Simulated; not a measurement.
# Fe2As4, HSE06: a self-consistent calculation at fixed positions

Program: an electronic-structure code (development build), plane waves with its own PAW datasets. The cell matches entry 9012550 of the Crystallography Open Database, at 0.991 times its volume per atom.

## Input

Lengths are in Å, energies in eV and positions fractional. Keys for the starting density, mixing and convergence are left out.

```yaml
crystal:
  lattice:
    - [5.28574729, 0.0, 0.0]
    - [0.0, 5.96835171, 0.0]
    - [0.0, 0.0, 2.87379854]
  atoms:
    - { symbol: Fe, position: [0.0, 0.0, 0.0], spin: 4.0 }
    - { symbol: Fe, position: [0.5, 0.5, 0.5], spin: -4.0 }
    - { symbol: As, position: [0.1763, 0.3624, 0.0] }
    - { symbol: As, position: [0.8237, 0.6376, 0.0] }
    - { symbol: As, position: [0.6763, 0.1376, 0.5] }
    - { symbol: As, position: [0.3237, 0.8624, 0.5] }
kpoints:
  mp_grid: { grid: [4, 3, 6], shift: [0, 0, 0] }
magnetization:
  spin_polarized: true
scf:
  occupations: { method: methfessel_paxton, width: 0.0422 }
hamiltonian:
  pseudopotentials: { kind: paw }
  xc: hse06
basis:
  ecutwfc: 420
```

## Result

- Free energy: -28387.2335 eV per cell, -4731.2056 eV per atom (its zero depends on the PAW datasets)
- Energy extrapolated to zero smearing: -28387.2335 eV per cell
- Valence electrons: 92
- k-points at the start of the run: 28
- Spin: collinear
- Total spin moment of the cell: about -0.7 μB

Electrons near each atom are the smooth valence density's integral over a sphere (radii in Å: Fe 1.40, As 1.40). The spheres may overlap, only waves up to 11 Å⁻¹ are summed, and the values aren't ionic charges. The spin moments are the program's own, from other spheres that don't overlap.

| Atom | Electrons | Spin moment, μB |
|---|---|---|
| Fe 1 | 16.29 | 1.20 |
| Fe 2 | 16.23 | -1.97 |
| As 3 | 14.29 | 0.03 |
| As 4 | 14.29 | 0.03 |
| As 5 | 14.29 | -0.01 |
| As 6 | 14.29 | -0.01 |

Long-wave Fourier components of the smooth valence density, as its integral over the cell times exp(-iG·r), in electrons:

| h k l | d, Å | Re | Im |
|---|---|---|---|
| 0 1 0 | 5.968 | 0.05 | 0.00 |
| 1 0 0 | 5.286 | 0.06 | 0.00 |
| 1 1 0 | 3.957 | 12.6 | 0.00 |
| 1 -1 0 | 3.957 | 12.6 | 0.00 |
| 0 2 0 | 2.984 | 16.5 | 0.00 |
| 2 0 0 | 2.643 | -0.94 | 0.00 |
| 1 2 0 | 2.599 | 31.9 | 0.00 |
| 1 -2 0 | 2.599 | -31.9 | 0.00 |
| 0 1 1 | 2.589 | -2.49 | 0.00 |
| 0 1 -1 | 2.589 | -2.49 | 0.00 |
| 1 0 1 | 2.525 | 36.5 | 0.00 |
| 1 0 -1 | 2.525 | 36.5 | 0.00 |
| 2 1 0 | 2.417 | -20.7 | 0.00 |
| 2 -1 0 | 2.417 | 20.8 | 0.00 |

This state isn't known to be the ground state.
